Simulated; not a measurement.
# BeHg2, HSE06: a self-consistent calculation at fixed positions

Program: an electronic-structure code (development build), plane waves with its own PAW datasets. The cell is a known structure type with other elements put in, at an estimated volume. It was generated, and needn't be a real material.

## Input

Lengths are in Å, energies in eV and positions fractional. Keys for the starting density, mixing and convergence are left out.

```yaml
crystal:
  lattice:
    - [4.416919, 0.0, 0.0]
    - [-2.20846, 3.825168, 0.0]
    - [0.0, 0.0, 3.292693]
  atoms:
    - { symbol: Be, position: [0.0, 0.0, 0.0] }
    - { symbol: Hg, position: [0.3333, 0.6667, 0.5] }
    - { symbol: Hg, position: [0.6666, 0.3333, 0.5] }
kpoints:
  mp_grid: { grid: [3, 3, 4], shift: [0, 0, 0] }
magnetization:
  spin_polarized: false
scf:
  occupations: { method: cold, width: 0.0136 }
hamiltonian:
  pseudopotentials: { kind: paw }
  xc: hse06
basis:
  ecutwfc: 420
```

## Result

The hybrid ran on the mesh above. Its free energy and density were then corrected to a 5×5×6 mesh, by adding the change that a PBE run showed between the two meshes.

- Free energy: -27723.6468 eV per cell, -9241.2156 eV per atom (its zero depends on the PAW datasets)
- Valence electrons: 42
- k-points at the start of the run: 12
- Spin: not polarised

Electrons near each atom are the smooth valence density's integral over a sphere (radii in Å: Be 1.31, Hg 1.40). The spheres may overlap, only waves up to 11 Å⁻¹ are summed, and the values aren't ionic charges.

| Atom | Electrons |
|---|---|
| Be 1 | 1.21 |
| Hg 2 | 18.86 |
| Hg 3 | 18.86 |

Long-wave Fourier components of the smooth valence density, as its integral over the cell times exp(-iG·r), in electrons:

| h k l | d, Å | Re | Im |
|---|---|---|---|
| 0 1 0 | 3.825 | -14.0 | 0.00 |
| 1 0 0 | 3.825 | -14.0 | 0.00 |
| 1 -1 0 | 3.825 | -14.0 | 0.00 |
| 0 0 1 | 3.293 | -26.3 | 0.00 |
| 0 1 1 | 2.495 | 10.6 | 0.00 |
| 0 1 -1 | 2.495 | 10.6 | 0.00 |
| 1 0 1 | 2.495 | 10.6 | 0.00 |
| 1 0 -1 | 2.495 | 10.6 | 0.00 |
| 1 -1 1 | 2.495 | 10.6 | 0.00 |
| 1 -1 -1 | 2.495 | 10.6 | 0.00 |
| 1 1 0 | 2.208 | 17.9 | 0.01 |
| 1 -2 0 | 2.208 | 17.9 | 0.01 |
| 2 -1 0 | 2.208 | 17.9 | 0.01 |
| 0 2 0 | 1.913 | -7.24 | 0.00 |

This state isn't known to be the ground state.
